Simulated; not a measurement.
# O8Na4Mn4, PBE: a self-consistent calculation at fixed positions

Program: an electronic-structure code (development build), plane waves with its own PAW datasets. The cell is strained, with displaced atoms. It was generated, and needn't be a real material.

## Input

Lengths are in Å, energies in eV and positions fractional. Keys for the starting density, mixing and convergence are left out.

```yaml
crystal:
  lattice:
    - [0.312274, 1.182938, 5.142727]
    - [5.79479, -2.86773, -0.155369]
    - [-0.062029, 5.613355, -0.230536]
  atoms:
    - { symbol: O, position: [0.784356, 0.373396, 0.280916] }
    - { symbol: O, position: [0.788471, 0.868892, 0.254266] }
    - { symbol: O, position: [0.792006, 0.354111, 0.754156] }
    - { symbol: O, position: [0.774554, 0.827045, 0.698956] }
    - { symbol: O, position: [0.237563, 0.138923, 0.240875] }
    - { symbol: O, position: [0.18411, 0.617544, 0.276985] }
    - { symbol: O, position: [0.173266, 0.104548, 0.775634] }
    - { symbol: O, position: [0.169074, 0.618837, 0.768637] }
    - { symbol: Na, position: [0.514827, 0.254886, 0.529536] }
    - { symbol: Na, position: [0.51477, 0.740723, 0.471823] }
    - { symbol: Na, position: [0.500127, 0.255298, 0.00547] }
    - { symbol: Na, position: [0.533885, 0.752932, 0.008222] }
    - { symbol: Mn, position: [0.985844, 0.990314, 0.942594] }
    - { symbol: Mn, position: [0.009537, 0.46612, 0.990364] }
    - { symbol: Mn, position: [0.000972, 0.002101, 0.508353] }
    - { symbol: Mn, position: [0.990778, 0.474895, 0.514889] }
kpoints:
  mp_grid: { grid: [4, 3, 4], shift: [0.0, 0.0, 0.0] }
magnetization:
  spin_polarized: false
scf:
  occupations: { method: fermi_dirac }
  lower_state_search: "off"
hamiltonian:
  pseudopotentials: { kind: paw }
  xc: pbe
basis:
  ecutwfc: 420
```

## Result

- Free energy: -26077.8076 eV per cell, -1629.8630 eV per atom (its zero depends on the PAW datasets)
- Energy extrapolated to zero smearing: -26077.5082 eV per cell
- Valence electrons: 144
- k-points at the start of the run: 26
- Spin: not polarised

Electrons near each atom are the smooth valence density's integral over a sphere (radii in Å: O 0.95, Na 1.40, Mn 1.40). The spheres may overlap, only waves up to 11 Å⁻¹ are summed, and the values aren't ionic charges.

| Atom | Electrons |
|---|---|
| O 1 | 5.73 |
| O 2 | 5.69 |
| O 3 | 5.77 |
| O 4 | 5.71 |
| O 5 | 5.58 |
| O 6 | 5.67 |
| O 7 | 5.95 |
| O 8 | 5.73 |
| Na 9 | 8.79 |
| Na 10 | 8.95 |
| Na 11 | 8.77 |
| Na 12 | 8.74 |
| Mn 13 | 15.87 |
| Mn 14 | 15.47 |
| Mn 15 | 15.45 |
| Mn 16 | 16.01 |

Long-wave Fourier components of the smooth valence density, as the integral over the cell of the density times exp(-iG·r), in electrons:

| h k l | d, Å | Re | Im |
|---|---|---|---|
| 0 1 0 | 5.769 | -1.48 | -3.76 |
| 1 0 0 | 5.196 | 33.0 | 5.51 |
| 0 1 -1 | 5.024 | -1.29 | -4.89 |
| 0 0 1 | 4.939 | -2.41 | 6.10 |
| 1 -1 1 | 3.942 | 2.91 | 3.77 |
| 1 0 1 | 3.929 | -2.02 | 5.88 |
| 1 1 0 | 3.890 | -3.23 | -2.38 |
| 1 -1 0 | 3.833 | 2.34 | 2.61 |
| 1 1 -1 | 3.353 | -2.04 | -3.46 |
| 1 0 -1 | 3.309 | 0.07 | -11.9 |
| 0 2 -1 | 3.189 | -0.13 | -4.20 |
| 0 1 1 | 3.124 | 2.34 | 1.09 |
| 0 2 0 | 2.884 | 9.60 | 7.95 |
| 1 -2 1 | 2.839 | 0.34 | 2.82 |

This state isn't known to be the ground state. Spin polarisation was switched off, and a magnetic state may lie much lower.
